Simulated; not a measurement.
# YRu2Si2, r2SCAN: a self-consistent calculation at fixed positions

Program: an electronic-structure code (development build), plane waves with its own PAW datasets. The cell is strained, with displaced atoms. It was generated, and needn't be a real material.

## Input

Lengths are in Å, energies in eV and positions fractional. Keys for the starting density, mixing and convergence are left out.

```yaml
crystal:
  lattice:
    - [0.125429, 4.068288, -0.041326]
    - [4.235792, 0.125429, -0.075948]
    - [2.267759, 2.144279, -4.58941]
  atoms:
    - { symbol: "Y", position: [0.01005, 0.06902, 0.962054] }
    - { symbol: Ru, position: [0.68068, 0.286475, 0.512371] }
    - { symbol: Ru, position: [0.22615, 0.835346, 0.494021] }
    - { symbol: Si, position: [0.430558, 0.49194, 0.158315] }
    - { symbol: Si, position: [0.62877, 0.707844, 0.658501] }
kpoints:
  mp_grid: { grid: [5, 5, 4], shift: [0.0, 0.5, 0.0] }
magnetization:
  spin_polarized: false
scf:
  occupations: { method: fermi_dirac }
  lower_state_search: "off"
hamiltonian:
  pseudopotentials: { kind: paw }
  xc: r2scan
basis:
  ecutwfc: 500
```

## Result

- Free energy: -16921.6592 eV per cell, -3384.3318 eV per atom (its zero depends on the PAW datasets)
- Energy extrapolated to zero smearing: -16921.6214 eV per cell
- Valence electrons: 51
- k-points at the start of the run: 51
- Spin: not polarised

Electrons near each atom are the smooth valence density's integral over a sphere (radii in Å: Y 1.40, Ru 1.40, Si 1.40). The spheres may overlap, only waves up to 11 Å⁻¹ are summed, and the values aren't ionic charges.

| Atom | Electrons |
|---|---|
| Y 1 | 8.99 |
| Ru 2 | 15.69 |
| Ru 3 | 15.69 |
| Si 4 | 3.67 |
| Si 5 | 4.97 |

Long-wave Fourier components of the smooth valence density, as its integral over the cell times exp(-iG·r), in electrons:

| h k l | d, Å | Re | Im |
|---|---|---|---|
| 0 0 1 | 4.528 | -18.1 | 2.36 |
| 0 1 1 | 3.885 | 2.18 | -0.33 |
| 0 1 0 | 3.779 | 7.02 | -2.43 |
| 1 0 1 | 3.733 | 6.47 | 0.85 |
| 1 0 0 | 3.680 | 0.52 | -0.84 |
| 1 1 1 | 3.021 | -11.7 | 0.22 |
| 1 -1 0 | 2.845 | -8.14 | -9.00 |
| 1 1 2 | 2.561 | 20.0 | -2.23 |
| 0 1 2 | 2.500 | 5.45 | 0.30 |
| 1 1 0 | 2.468 | 18.6 | -3.50 |
| 1 0 2 | 2.445 | 3.70 | 2.14 |
| 1 -1 -1 | 2.421 | 15.7 | 10.2 |
| 0 1 -1 | 2.416 | 0.33 | -1.81 |
| 1 0 -1 | 2.401 | 6.93 | -0.53 |

This state isn't known to be the ground state.
